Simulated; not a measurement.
# Br4Cr2, LDA: a self-consistent calculation at fixed positions

Program: an electronic-structure code (development build), plane waves with its own PAW datasets. The cell is a known structure type with other elements put in, at an estimated volume. It was generated, and needn't be a real material.

## Input

Lengths are in Å, energies in eV and positions fractional. Keys for the starting density, mixing and convergence are left out.

```yaml
crystal:
  lattice:
    - [1.8799364, 3.25614402, 0.0]
    - [-1.8799364, 3.25614402, 0.0]
    - [0.0, 0.0, 11.85138091]
  atoms:
    - { symbol: Br, position: [0.3333, 0.3334, 0.0] }
    - { symbol: Br, position: [0.6666, 0.6667, 0.5] }
    - { symbol: Cr, position: [0.3333, 0.3334, 0.375] }
    - { symbol: Cr, position: [0.6666, 0.6667, 0.875] }
    - { symbol: Br, position: [0.0, 0.0, 0.25] }
    - { symbol: Br, position: [0.0, 0.0, 0.75] }
kpoints:
  mp_grid: { grid: [6, 6, 2], shift: [0.0, 0.0, 0.5] }
magnetization:
  spin_polarized: false
scf:
  occupations: { method: fermi_dirac }
  lower_state_search: "off"
hamiltonian:
  pseudopotentials: { kind: paw }
  xc: lda
basis:
  ecutwfc: 420
```

## Result

- Free energy: -17421.4148 eV per cell, -2903.5691 eV per atom (its zero depends on the PAW datasets)
- Energy extrapolated to zero smearing: -17421.1673 eV per cell
- Valence electrons: 56
- k-points at the start of the run: 21
- Spin: not polarised

Electrons near each atom are the smooth valence density's integral over a sphere (radii in Å: Br 1.40, Cr 1.40). The spheres may overlap, only waves up to 11 Å⁻¹ are summed, and the values aren't ionic charges.

| Atom | Electrons |
|---|---|
| Br 1 | 6.06 |
| Br 2 | 6.06 |
| Cr 3 | 13.07 |
| Cr 4 | 13.07 |
| Br 5 | 6.07 |
| Br 6 | 6.07 |

Long-wave Fourier components of the smooth valence density, as its integral over the cell times exp(-iG·r), in electrons:

| h k l | d, Å | Re | Im |
|---|---|---|---|
| 0 0 2 | 5.926 | 0.00 | 24.7 |
| 0 1 0 | 3.256 | -6.60 | 0.00 |
| 1 0 0 | 3.256 | -6.60 | 0.00 |
| 1 1 0 | 3.256 | -6.60 | 0.00 |
| 0 1 1 | 3.140 | -11.8 | 6.50 |
| 0 1 -1 | 3.140 | 11.8 | 6.49 |
| 1 0 1 | 3.140 | -11.8 | 6.49 |
| 1 0 -1 | 3.140 | 11.8 | 6.50 |
| 1 1 1 | 3.140 | 11.8 | -6.50 |
| 1 1 -1 | 3.140 | -11.8 | -6.50 |
| 0 0 4 | 2.963 | -7.52 | 0.00 |
| 0 1 2 | 2.854 | -7.66 | -9.02 |
| 0 1 -2 | 2.854 | -7.66 | 9.02 |
| 1 0 2 | 2.854 | -7.66 | -9.02 |

This state isn't known to be the ground state.
